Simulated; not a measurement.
# NaFeO3, ωPBEh: a self-consistent calculation at fixed positions

Program: an electronic-structure code (development build), plane waves with its own PAW datasets. The cell is a known structure type with other elements put in, then strained and with its atoms displaced. It was generated, and needn't be a real material.

## Input

Lengths are in Å, energies in eV and positions fractional. Keys for the starting density, mixing and convergence are left out.

```yaml
crystal:
  lattice:
    - [3.768695, 0.008999, 0.054257]
    - [0.008999, 3.783528, 0.005767]
    - [0.054257, 0.005767, 3.663568]
  atoms:
    - { symbol: Na, position: [0.023584, 0.019257, 0.970019] }
    - { symbol: Fe, position: [0.48861, 0.492018, 0.470372] }
    - { symbol: O, position: [0.461246, 0.457015, 0.009946] }
    - { symbol: O, position: [0.985411, 0.490302, 0.486679] }
    - { symbol: O, position: [0.535678, 0.044987, 0.491672] }
kpoints:
  mp_grid: { grid: [3, 3, 3], shift: [0, 0, 0] }
magnetization:
  spin_polarized: false
scf:
  occupations: { method: fermi_dirac }
hamiltonian:
  pseudopotentials: { kind: paw }
  xc: wpbeh
basis:
  ecutwfc: 420
```

## Result

The hybrid ran on the mesh above. Its free energy and density were then corrected to a 5×5×5 mesh, by adding the change that a PBE run showed between the two meshes.

- Free energy: -7663.9544 eV per cell, -1532.7909 eV per atom (its zero depends on the PAW datasets)
- Valence electrons: 43
- k-points at the start of the run: 14
- Spin: not polarised

Electrons near each atom are the smooth valence density's integral over a sphere (radii in Å: Na 1.40, Fe 1.40, O 0.95). The spheres may overlap, only waves up to 11 Å⁻¹ are summed, and the values aren't ionic charges.

| Atom | Electrons |
|---|---|
| Na 1 | 8.32 |
| Fe 2 | 17.53 |
| O 3 | 5.69 |
| O 4 | 5.63 |
| O 5 | 5.65 |

Long-wave Fourier components of the smooth valence density, as its integral over the cell times exp(-iG·r), in electrons:

| h k l | d, Å | Re | Im |
|---|---|---|---|
| 0 1 0 | 3.784 | -10.2 | -4.57 |
| 1 0 0 | 3.767 | -9.96 | -1.60 |
| 0 0 1 | 3.662 | -9.97 | -1.91 |
| 1 1 0 | 2.676 | 12.3 | 2.96 |
| 1 0 1 | 2.665 | 12.2 | 0.77 |
| 1 -1 0 | 2.663 | 12.7 | -0.44 |
| 0 1 1 | 2.635 | 12.5 | 3.56 |
| 0 1 -1 | 2.627 | 12.5 | -3.42 |
| 1 0 -1 | 2.589 | 12.1 | -5.62 |
| 1 1 1 | 2.185 | 6.34 | -2.46 |
| 1 -1 1 | 2.173 | 6.70 | -0.49 |
| 1 1 -1 | 2.138 | 4.94 | -1.65 |
| 1 -1 -1 | 2.135 | 6.61 | 0.27 |
| 0 2 0 | 1.892 | 20.0 | -0.19 |

A later search on this cell and these settings reached a state 57 meV per atom lower, so the state above isn't the ground state.
